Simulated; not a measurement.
# O10V4Li2, a composed functional +U: a self-consistent calculation at fixed positions

Program: an electronic-structure code (development build), plane waves with its own PAW datasets. The cell matches entry 1529744 of the Crystallography Open Database, at 1.000 times its volume per atom.

## Input

Lengths are in Å, energies in eV and positions fractional. Keys for the starting density, mixing and convergence are left out.

```yaml
crystal:
  lattice:
    - [-11.2423, 0.0, 0.0]
    - [0.0, -4.9527, 1.8009]
    - [0.0, 4.9527, 1.8009]
  atoms:
    - { symbol: O, position: [0.8731, 0.9536, 0.0464] }
    - { symbol: O, position: [0.1269, 0.0464, 0.9536] }
    - { symbol: O, position: [0.3731, 0.0464, 0.9536] }
    - { symbol: O, position: [0.6269, 0.9536, 0.0464] }
    - { symbol: V, position: [0.599, 0.794, 0.206] }
    - { symbol: V, position: [0.401, 0.206, 0.794] }
    - { symbol: V, position: [0.099, 0.206, 0.794] }
    - { symbol: V, position: [0.901, 0.794, 0.206] }
    - { symbol: O, position: [0.9271, 0.2374, 0.7626] }
    - { symbol: O, position: [0.0729, 0.7626, 0.2374] }
    - { symbol: O, position: [0.4271, 0.7626, 0.2374] }
    - { symbol: O, position: [0.5729, 0.2374, 0.7626] }
    - { symbol: Li, position: [0.25, 0.891, 0.109] }
    - { symbol: Li, position: [0.75, 0.109, 0.891] }
    - { symbol: O, position: [0.75, 0.7145, 0.2855] }
    - { symbol: O, position: [0.25, 0.2855, 0.7145] }
kpoints:
  mp_grid: { grid: [2, 5, 5], shift: [0.5, 0.0, 0.0] }
magnetization:
  spin_polarized: false
scf:
  occupations: { method: fermi_dirac, width: 0.0191 }
  lower_state_search: "off"
hamiltonian:
  pseudopotentials: { kind: paw }
  xc: { exchange: r2scan, correlation: pbesol }
  hubbard:
    projectors: all-electron-ortho-atomic
    sites: [{ species: V, l: d, u_eff: 2.45 }]
basis:
  ecutwfc: 500
```

## Result

- Free energy: -17797.0953 eV per cell, -1112.3185 eV per atom (its zero depends on the PAW datasets)
- Energy extrapolated to zero smearing: -17797.0894 eV per cell
- Valence electrons: 118
- k-points at the start of the run: 9
- Spin: not polarised

Electrons near each atom are the smooth valence density's integral over a sphere (radii in Å: O 0.95, V 1.40, Li 1.40). The spheres may overlap, only waves up to 11 Å⁻¹ are summed, and the values aren't ionic charges.

| Atom | Electrons |
|---|---|
| O 1 | 5.75 |
| O 2 | 5.75 |
| O 3 | 5.75 |
| O 4 | 5.75 |
| V 5 | 14.00 |
| V 6 | 14.00 |
| V 7 | 14.00 |
| V 8 | 14.00 |
| O 9 | 5.85 |
| O 10 | 5.85 |
| O 11 | 5.85 |
| O 12 | 5.85 |
| Li 13 | 3.09 |
| Li 14 | 3.09 |
| O 15 | 5.79 |
| O 16 | 5.79 |

Eigenvalues of the Hubbard occupation matrices (for one spin):

- V 5 3d: 0.28 0.28 0.29 0.36 0.39
- V 6 3d: 0.28 0.28 0.29 0.36 0.39
- V 7 3d: 0.28 0.28 0.29 0.36 0.39
- V 8 3d: 0.28 0.28 0.29 0.36 0.39

Long-wave Fourier components of the smooth valence density, as its integral over the cell times exp(-iG·r), in electrons:

| h k l | d, Å | Re | Im |
|---|---|---|---|
| 2 0 0 | 5.621 | 11.0 | 0.00 |
| 0 1 -1 | 4.953 | -47.9 | 0.00 |
| 1 1 -1 | 4.532 | -10.4 | 0.00 |
| 1 -1 1 | 4.532 | 10.4 | 0.00 |
| 2 1 -1 | 3.716 | -14.2 | 0.00 |
| 2 -1 1 | 3.716 | -14.2 | 0.00 |
| 0 0 1 | 3.385 | 30.5 | 0.00 |
| 0 1 0 | 3.385 | 30.5 | 0.00 |
| 1 0 1 | 3.241 | 21.5 | 0.00 |
| 1 0 -1 | 3.241 | -21.5 | 0.00 |
| 1 1 0 | 3.241 | -21.5 | 0.00 |
| 1 -1 0 | 3.241 | 21.5 | 0.00 |
| 3 1 -1 | 2.988 | -28.0 | 0.00 |
| 3 -1 1 | 2.988 | 28.0 | 0.00 |

This state isn't known to be the ground state.
